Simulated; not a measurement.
# Zr3Y, r2SCAN: a self-consistent calculation at fixed positions

Program: an electronic-structure code (development build), plane waves with its own PAW datasets. The cell is a known structure type with other elements put in, at an estimated volume. It was generated, and needn't be a real material.

## Input

Lengths are in Å, energies in eV and positions fractional. Keys for the starting density, mixing and convergence are left out.

```yaml
crystal:
  lattice:
    - [4.118567, 0.0, 0.0]
    - [0.0, 4.118567, 0.0]
    - [0.0, 0.0, 4.118567]
  atoms:
    - { symbol: Zr, position: [0.0, 0.5, 0.5] }
    - { symbol: Zr, position: [0.5, 0.0, 0.5] }
    - { symbol: Zr, position: [0.5, 0.5, 0.0] }
    - { symbol: "Y", position: [0.0, 0.0, 0.0] }
kpoints:
  mp_grid: { grid: [5, 5, 5], shift: [0.0, 0.0, 0.0] }
magnetization:
  spin_polarized: false
scf:
  occupations: { method: cold, width: 0.0381 }
  lower_state_search: "off"
hamiltonian:
  pseudopotentials: { kind: paw }
  xc: r2scan
basis:
  ecutwfc: 500
```

## Result

- Free energy: -16440.9069 eV per cell, -4110.2267 eV per atom (its zero depends on the PAW datasets)
- Energy extrapolated to zero smearing: -16440.9068 eV per cell
- Valence electrons: 47
- k-points at the start of the run: 10
- Spin: not polarised

Electrons near each atom are the smooth valence density's integral over a sphere (radii in Å: Zr 1.40, Y 1.40). The spheres may overlap, only waves up to 11 Å⁻¹ are summed, and the values aren't ionic charges.

| Atom | Electrons |
|---|---|
| Zr 1 | 10.63 |
| Zr 2 | 10.63 |
| Zr 3 | 10.63 |
| Y 4 | 9.64 |

Long-wave Fourier components of the smooth valence density, as its integral over the cell times exp(-iG·r), in electrons:

| h k l | d, Å | Re | Im |
|---|---|---|---|
| 0 0 1 | 4.119 | -0.85 | 0.00 |
| 0 1 0 | 4.119 | -0.85 | 0.00 |
| 1 0 0 | 4.119 | -0.85 | 0.00 |
| 0 1 1 | 2.912 | -0.63 | 0.00 |
| 0 1 -1 | 2.912 | -0.63 | 0.00 |
| 1 0 1 | 2.912 | -0.63 | 0.00 |
| 1 0 -1 | 2.912 | -0.63 | 0.00 |
| 1 1 0 | 2.912 | -0.63 | 0.00 |
| 1 -1 0 | 2.912 | -0.63 | 0.00 |
| 1 1 1 | 2.378 | 16.7 | 0.00 |
| 1 1 -1 | 2.378 | 16.7 | 0.00 |
| 1 -1 1 | 2.378 | 16.7 | 0.00 |
| 1 -1 -1 | 2.378 | 16.7 | 0.00 |
| 0 0 2 | 2.059 | 13.1 | 0.00 |

This state isn't known to be the ground state.
